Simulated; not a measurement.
# Na4Mn4Cl11, r2SCAN +U: a self-consistent calculation at fixed positions

Program: an electronic-structure code (development build), plane waves with its own PAW datasets. The cell is a crystal's, with a point defect. It was generated, and needn't be a real material.

## Input

Lengths are in Å, energies in eV and positions fractional. Keys for the starting density, mixing and convergence are left out.

```yaml
crystal:
  lattice:
    - [6.676627, 3.703631, -6.115113]
    - [-3.366213, 5.68859, 0.051984]
    - [3.419978, 1.983785, 6.282683]
  atoms:
    - { symbol: Na, position: [0.359153, 0.493288, 0.785326] }
    - { symbol: Na, position: [0.857673, 0.997699, 0.294396] }
    - { symbol: Na, position: [0.152391, 0.998057, 0.710562] }
    - { symbol: Na, position: [0.640039, 0.501739, 0.218999] }
    - { symbol: Mn, position: [0.158071, 0.490825, 0.17651], spin: 4.5 }
    - { symbol: Mn, position: [0.660655, 0.989766, 0.685338], spin: 4.5 }
    - { symbol: Mn, position: [0.336101, 0.005557, 0.314647], spin: 4.5 }
    - { symbol: Mn, position: [0.847468, 0.49743, 0.839304], spin: 4.5 }
    - { symbol: Cl, position: [0.120526, 0.840152, 0.345416] }
    - { symbol: Cl, position: [0.607773, 0.326768, 0.834535] }
    - { symbol: Cl, position: [0.411831, 0.865601, 0.633193] }
    - { symbol: Cl, position: [0.921182, 0.37757, 0.138695] }
    - { symbol: Cl, position: [0.218654, 0.321553, 0.463532] }
    - { symbol: Cl, position: [0.756242, 0.804353, 0.981107] }
    - { symbol: Cl, position: [0.385994, 0.651925, 0.160816] }
    - { symbol: Cl, position: [0.065811, 0.631077, 0.841665] }
    - { symbol: Cl, position: [0.586784, 0.139432, 0.342882] }
    - { symbol: Cl, position: [0.265423, 0.209628, 0.050454] }
    - { symbol: Cl, position: [0.752912, 0.695879, 0.523473] }
kpoints:
  mp_grid: { grid: [2, 3, 3], shift: [0.0, 0.0, 0.5] }
magnetization:
  spin_polarized: true
scf:
  occupations: { method: fermi_dirac }
hamiltonian:
  pseudopotentials: { kind: paw }
  xc: r2scan
  hubbard:
    projectors: all-electron-ortho-atomic
    sites: [{ species: Mn, l: d, u_eff: 4.44 }]
total_charge: 1
basis:
  ecutwfc: 500
```

## Result

- Free energy: -33523.2590 eV per cell, -1764.3821 eV per atom (its zero depends on the PAW datasets)
- Energy extrapolated to zero smearing: -33523.2590 eV per cell
- Valence electrons: 172
- k-points at the start of the run: 10
- Spin: collinear
- Total spin moment of the cell: about 20.0 μB

Electrons near each atom are the smooth valence density's integral over a sphere (radii in Å: Na 1.40, Mn 1.40, Cl 1.28). The spheres may overlap, only waves up to 11 Å⁻¹ are summed, and the values aren't ionic charges. The spin moments are the program's own, from other spheres that don't overlap.

| Atom | Electrons | Spin moment, μB |
|---|---|---|
| Na 1 | 8.20 | 0.00 |
| Na 2 | 8.20 | 0.00 |
| Na 3 | 8.17 | 0.00 |
| Na 4 | 8.25 | 0.00 |
| Mn 5 | 13.91 | 4.45 |
| Mn 6 | 13.60 | 4.57 |
| Mn 7 | 13.79 | 4.46 |
| Mn 8 | 13.86 | 4.36 |
| Cl 9 | 6.29 | 0.03 |
| Cl 10 | 6.23 | 0.01 |
| Cl 11 | 6.27 | 0.03 |
| Cl 12 | 6.32 | 0.04 |
| Cl 13 | 6.28 | 0.04 |
| Cl 14 | 6.26 | 0.03 |
| Cl 15 | 6.27 | 0.03 |
| Cl 16 | 6.30 | 0.03 |
| Cl 17 | 6.24 | 0.02 |
| Cl 18 | 6.32 | 0.04 |
| Cl 19 | 6.24 | 0.02 |

Long-wave Fourier components of the smooth valence density, as its integral over the cell times exp(-iG·r), in electrons:

| h k l | d, Å | Re | Im |
|---|---|---|---|
| 1 0 0 | 9.716 | -3.38 | -5.10 |
| 0 0 1 | 7.375 | 4.37 | -7.88 |
| 0 1 0 | 6.608 | -4.94 | 4.54 |
| 1 0 -1 | 6.224 | 33.0 | 7.27 |
| 1 0 1 | 5.578 | -8.56 | 0.42 |
| 1 -1 0 | 5.533 | -10.3 | -5.27 |
| 1 1 0 | 5.397 | -21.5 | 2.62 |
| 0 1 -1 | 4.924 | -29.0 | -2.71 |
| 0 1 1 | 4.919 | -42.1 | -5.99 |
| 2 0 0 | 4.858 | -35.1 | -5.03 |
| 1 -1 -1 | 4.568 | -5.52 | 2.48 |
| 1 1 -1 | 4.495 | 2.36 | 3.96 |
| 1 -1 1 | 4.296 | 2.29 | -0.55 |
| 2 0 -1 | 4.286 | -1.28 | 5.25 |

This state isn't known to be the ground state.
